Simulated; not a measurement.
# O8K4Ce2, r2SCAN: a self-consistent calculation at fixed positions

Program: an electronic-structure code (development build), plane waves with its own PAW datasets. The cell is a known structure type with other elements put in, at an estimated volume. It was generated, and needn't be a real material.

## Input

Lengths are in Å, energies in eV and positions fractional. Keys for the starting density, mixing and convergence are left out.

```yaml
crystal:
  lattice:
    - [6.372999, 0.0, 0.0]
    - [0.0, 10.699158, 0.0]
    - [0.0, 0.0, 3.735692]
  atoms:
    - { symbol: O, position: [0.355, 0.3089, 0.0] }
    - { symbol: O, position: [0.645, 0.6911, 0.0] }
    - { symbol: O, position: [0.855, 0.1911, 0.0] }
    - { symbol: O, position: [0.145, 0.8089, 0.0] }
    - { symbol: K, position: [0.0643, 0.32083, 0.5] }
    - { symbol: K, position: [0.9357, 0.67917, 0.5] }
    - { symbol: K, position: [0.5643, 0.17917, 0.5] }
    - { symbol: K, position: [0.4357, 0.82083, 0.5] }
    - { symbol: Ce, position: [0.0, 0.0, 0.0] }
    - { symbol: Ce, position: [0.5, 0.5, 0.0] }
    - { symbol: O, position: [0.2291, 0.0469, 0.5] }
    - { symbol: O, position: [0.7709, 0.9531, 0.5] }
    - { symbol: O, position: [0.7291, 0.4531, 0.5] }
    - { symbol: O, position: [0.2709, 0.5469, 0.5] }
kpoints:
  mp_grid: { grid: [3, 2, 5], shift: [0.5, 0.0, 0.0] }
magnetization:
  spin_polarized: false
scf:
  occupations: { method: fermi_dirac }
  lower_state_search: standard
hamiltonian:
  pseudopotentials: { kind: paw }
  xc: r2scan
basis:
  ecutwfc: 500
```

## Result

- Free energy: -23902.5838 eV per cell, -1707.3274 eV per atom (its zero depends on the PAW datasets)
- Energy extrapolated to zero smearing: -23902.2110 eV per cell
- Valence electrons: 108
- k-points at the start of the run: 12
- Spin: not polarised

Electrons near each atom are the smooth valence density's integral over a sphere (radii in Å: O 0.95, K 1.40, Ce 1.40). The spheres may overlap, only waves up to 11 Å⁻¹ are summed, and the values aren't ionic charges.

| Atom | Electrons |
|---|---|
| O 1 | 5.49 |
| O 2 | 5.49 |
| O 3 | 5.49 |
| O 4 | 5.49 |
| K 5 | 7.91 |
| K 6 | 7.91 |
| K 7 | 7.91 |
| K 8 | 7.91 |
| Ce 9 | 9.30 |
| Ce 10 | 9.30 |
| O 11 | 5.51 |
| O 12 | 5.51 |
| O 13 | 5.51 |
| O 14 | 5.51 |

Long-wave Fourier components of the smooth valence density, as its integral over the cell times exp(-iG·r), in electrons:

| h k l | d, Å | Re | Im |
|---|---|---|---|
| 1 1 0 | 5.475 | 13.3 | 0.00 |
| 1 -1 0 | 5.475 | 13.3 | 0.00 |
| 0 2 0 | 5.350 | 0.64 | 0.00 |
| 1 2 0 | 4.097 | 7.46 | 0.00 |
| 1 -2 0 | 4.097 | -7.46 | 0.00 |
| 0 0 1 | 3.736 | -12.1 | 0.00 |
| 2 0 0 | 3.187 | 2.04 | 0.00 |
| 1 3 0 | 3.112 | 19.8 | 0.00 |
| 1 -3 0 | 3.112 | 19.8 | 0.00 |
| 1 1 1 | 3.086 | 19.5 | 0.00 |
| 1 1 -1 | 3.086 | 19.5 | 0.00 |
| 1 -1 1 | 3.086 | 19.5 | 0.00 |
| 1 -1 -1 | 3.086 | 19.5 | 0.00 |
| 0 2 1 | 3.063 | -6.39 | 0.00 |

This state isn't known to be the ground state.
